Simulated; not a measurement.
# Be2PtS2, a composed functional: a self-consistent calculation at fixed positions

Program: an electronic-structure code (development build), plane waves with its own PAW datasets. The cell is a known structure type with other elements put in, at an estimated volume. It was generated, and needn't be a real material.

## Input

Lengths are in Å, energies in eV and positions fractional. Keys for the starting density, mixing and convergence are left out.

```yaml
crystal:
  lattice:
    - [0.0, 0.0, 2.935992]
    - [3.83151, -2.895101, 1.467996]
    - [3.83151, 2.895101, -1.467996]
  atoms:
    - { symbol: Be, position: [0.5, 0.692, 0.692] }
    - { symbol: Be, position: [0.5, 0.308, 0.308] }
    - { symbol: Pt, position: [0.0, 0.0, 0.0] }
    - { symbol: S, position: [0.716, 0.784, 0.216] }
    - { symbol: S, position: [0.284, 0.216, 0.784] }
kpoints:
  mp_grid: { grid: [7, 4, 4], shift: [0.5, 0.0, 0.0] }
magnetization:
  spin_polarized: false
scf:
  occupations: { method: fermi_dirac, width: 0.1078 }
  lower_state_search: "off"
hamiltonian:
  pseudopotentials: { kind: paw }
  xc: { exchange: r2scan, correlation: pbesol }
basis:
  ecutwfc: 500
```

## Result

- Free energy: -14543.1311 eV per cell, -2908.6262 eV per atom (its zero depends on the PAW datasets)
- Energy extrapolated to zero smearing: -14543.1087 eV per cell
- Valence electrons: 34
- k-points at the start of the run: 37
- Spin: not polarised

Electrons near each atom are the smooth valence density's integral over a sphere (radii in Å: Be 1.31, Pt 1.40, S 1.32). The spheres may overlap, only waves up to 11 Å⁻¹ are summed, and the values aren't ionic charges.

| Atom | Electrons |
|---|---|
| Be 1 | 1.35 |
| Be 2 | 1.35 |
| Pt 3 | 19.37 |
| S 4 | 7.10 |
| S 5 | 7.10 |

Long-wave Fourier components of the smooth valence density, as its integral over the cell times exp(-iG·r), in electrons:

| h k l | d, Å | Re | Im |
|---|---|---|---|
| 0 0 1 | 4.620 | 15.2 | 0.00 |
| 0 1 0 | 4.620 | 15.2 | 0.00 |
| 0 1 1 | 3.832 | 19.2 | 0.00 |
| 0 1 -1 | 2.895 | 6.85 | 0.00 |
| 1 0 -1 | 2.742 | 5.65 | 0.00 |
| 1 1 0 | 2.742 | 5.65 | 0.00 |
| 1 0 0 | 2.619 | 8.29 | 0.00 |
| 1 1 -1 | 2.619 | 8.30 | 0.00 |
| 0 1 2 | 2.337 | 9.02 | 0.00 |
| 0 2 1 | 2.337 | 9.02 | 0.00 |
| 0 0 2 | 2.310 | 5.30 | 0.00 |
| 0 2 0 | 2.310 | 5.30 | 0.00 |
| 1 0 -2 | 2.162 | 6.73 | 0.00 |
| 1 1 1 | 2.162 | 6.72 | 0.00 |

This state isn't known to be the ground state.
